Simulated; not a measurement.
# Cs2MoCl6, r2SCAN: a self-consistent calculation at fixed positions

Program: an electronic-structure code (development build), plane waves with its own PAW datasets. The cell is strained, with displaced atoms. It was generated, and needn't be a real material.

## Input

Lengths are in Å, energies in eV and positions fractional. Keys for the starting density, mixing and convergence are left out.

```yaml
crystal:
  lattice:
    - [0.013233, 5.171234, 5.088725]
    - [5.184976, -0.01439, 5.116348]
    - [5.201206, 5.215088, -0.030621]
  atoms:
    - { symbol: Cs, position: [0.24654, 0.248654, 0.253818] }
    - { symbol: Cs, position: [0.746483, 0.759867, 0.751293] }
    - { symbol: Mo, position: [0.006586, 0.002622, 0.994955] }
    - { symbol: Cl, position: [0.227569, 0.766457, 0.236294] }
    - { symbol: Cl, position: [0.231977, 0.769656, 0.768489] }
    - { symbol: Cl, position: [0.748998, 0.234377, 0.780166] }
    - { symbol: Cl, position: [0.772443, 0.228621, 0.229177] }
    - { symbol: Cl, position: [0.226259, 0.227775, 0.772419] }
    - { symbol: Cl, position: [0.780324, 0.760384, 0.227226] }
kpoints:
  mp_grid: { grid: [3, 3, 3], shift: [0.5, 0.0, 0.0] }
magnetization:
  spin_polarized: false
scf:
  occupations: { method: fermi_dirac }
  lower_state_search: "off"
hamiltonian:
  pseudopotentials: { kind: paw }
  xc: r2scan
basis:
  ecutwfc: 500
```

## Result

- Free energy: -22855.6231 eV per cell, -2539.5137 eV per atom (its zero depends on the PAW datasets)
- Energy extrapolated to zero smearing: -22855.4516 eV per cell
- Valence electrons: 74
- k-points at the start of the run: 14
- Spin: not polarised

Electrons near each atom are the smooth valence density's integral over a sphere (radii in Å: Cs 1.40, Mo 1.40, Cl 1.28). The spheres may overlap, only waves up to 11 Å⁻¹ are summed, and the values aren't ionic charges.

| Atom | Electrons |
|---|---|
| Cs 1 | 6.68 |
| Cs 2 | 6.68 |
| Mo 3 | 12.57 |
| Cl 4 | 6.24 |
| Cl 5 | 6.25 |
| Cl 6 | 6.23 |
| Cl 7 | 6.25 |
| Cl 8 | 6.29 |
| Cl 9 | 6.25 |

Long-wave Fourier components of the smooth valence density, as the integral over the cell of the density times exp(-iG·r), in electrons:

| h k l | d, Å | Re | Im |
|---|---|---|---|
| 0 0 1 | 6.002 | 16.3 | 0.26 |
| 0 1 0 | 5.977 | 16.0 | -0.12 |
| 1 1 1 | 5.955 | 15.5 | -0.19 |
| 1 0 0 | 5.935 | 15.8 | -0.42 |
| 1 0 1 | 5.200 | 10.5 | -0.71 |
| 0 1 1 | 5.186 | 10.6 | 0.36 |
| 1 1 0 | 5.118 | 10.7 | -0.06 |
| 1 1 2 | 3.683 | 8.96 | 0.13 |
| 0 1 -1 | 3.668 | 8.95 | -1.28 |
| 1 -1 0 | 3.662 | 8.77 | -0.84 |
| 1 0 -1 | 3.644 | 8.97 | 1.12 |
| 1 2 1 | 3.642 | 8.87 | -1.15 |
| 2 1 1 | 3.627 | 8.85 | -1.52 |
| 1 0 2 | 3.145 | 7.21 | 0.23 |

This state isn't known to be the ground state.
